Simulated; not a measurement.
# H2La, r2SCAN: a self-consistent calculation at fixed positions

Program: an electronic-structure code (development build), plane waves with its own PAW datasets. The cell is a known structure type with other elements put in, then strained and with its atoms displaced. It was generated, and needn't be a real material.

## Input

Lengths are in Å, energies in eV and positions fractional. Keys for the starting density, mixing and convergence are left out.

```yaml
crystal:
  lattice:
    - [0.0059, 2.770277, 2.772351]
    - [2.771228, 0.000624, 2.777627]
    - [2.773072, 2.777398, -0.00122]
  atoms:
    - { symbol: H, position: [0.270725, 0.249068, 0.262026] }
    - { symbol: H, position: [0.747114, 0.763412, 0.698602] }
    - { symbol: La, position: [0.891439, 0.995534, 0.086413] }
kpoints:
  mp_grid: { grid: [6, 6, 6], shift: [0.5, 0.0, 0.0] }
magnetization:
  spin_polarized: false
scf:
  occupations: { method: fermi_dirac }
  lower_state_search: "off"
hamiltonian:
  pseudopotentials: { kind: paw }
  xc: r2scan
basis:
  ecutwfc: 500
```

## Result

- Free energy: -6297.8806 eV per cell, -2099.2935 eV per atom (its zero depends on the PAW datasets)
- Energy extrapolated to zero smearing: -6297.8637 eV per cell
- Valence electrons: 13
- k-points at the start of the run: 108
- Spin: not polarised

Electrons near each atom are the smooth valence density's integral over a sphere (radii in Å: H 0.66, La 1.40). The spheres may overlap, only waves up to 11 Å⁻¹ are summed, and the values aren't ionic charges.

| Atom | Electrons |
|---|---|
| H 1 | 0.72 |
| H 2 | 0.73 |
| La 3 | 8.29 |

Long-wave Fourier components of the smooth valence density, as its integral over the cell times exp(-iG·r), in electrons:

| h k l | d, Å | Re | Im |
|---|---|---|---|
| 0 0 1 | 3.206 | 3.46 | -2.27 |
| 1 1 1 | 3.204 | 4.74 | 0.74 |
| 0 1 0 | 3.203 | 4.49 | 0.12 |
| 1 0 0 | 3.195 | 3.30 | 2.73 |
| 1 1 0 | 2.776 | 1.17 | 2.45 |
| 1 0 1 | 2.773 | 2.02 | 0.39 |
| 0 1 1 | 2.769 | 1.56 | -1.85 |
| 0 1 -1 | 1.964 | 2.10 | 0.56 |
| 1 1 2 | 1.962 | 2.15 | -0.34 |
| 1 2 1 | 1.962 | 2.30 | 0.25 |
| 2 1 1 | 1.960 | 1.84 | 0.97 |
| 1 0 -1 | 1.959 | 1.46 | 1.07 |
| 1 -1 0 | 1.957 | 2.04 | 0.79 |
| 1 2 0 | 1.675 | 0.38 | 0.33 |

This state isn't known to be the ground state.
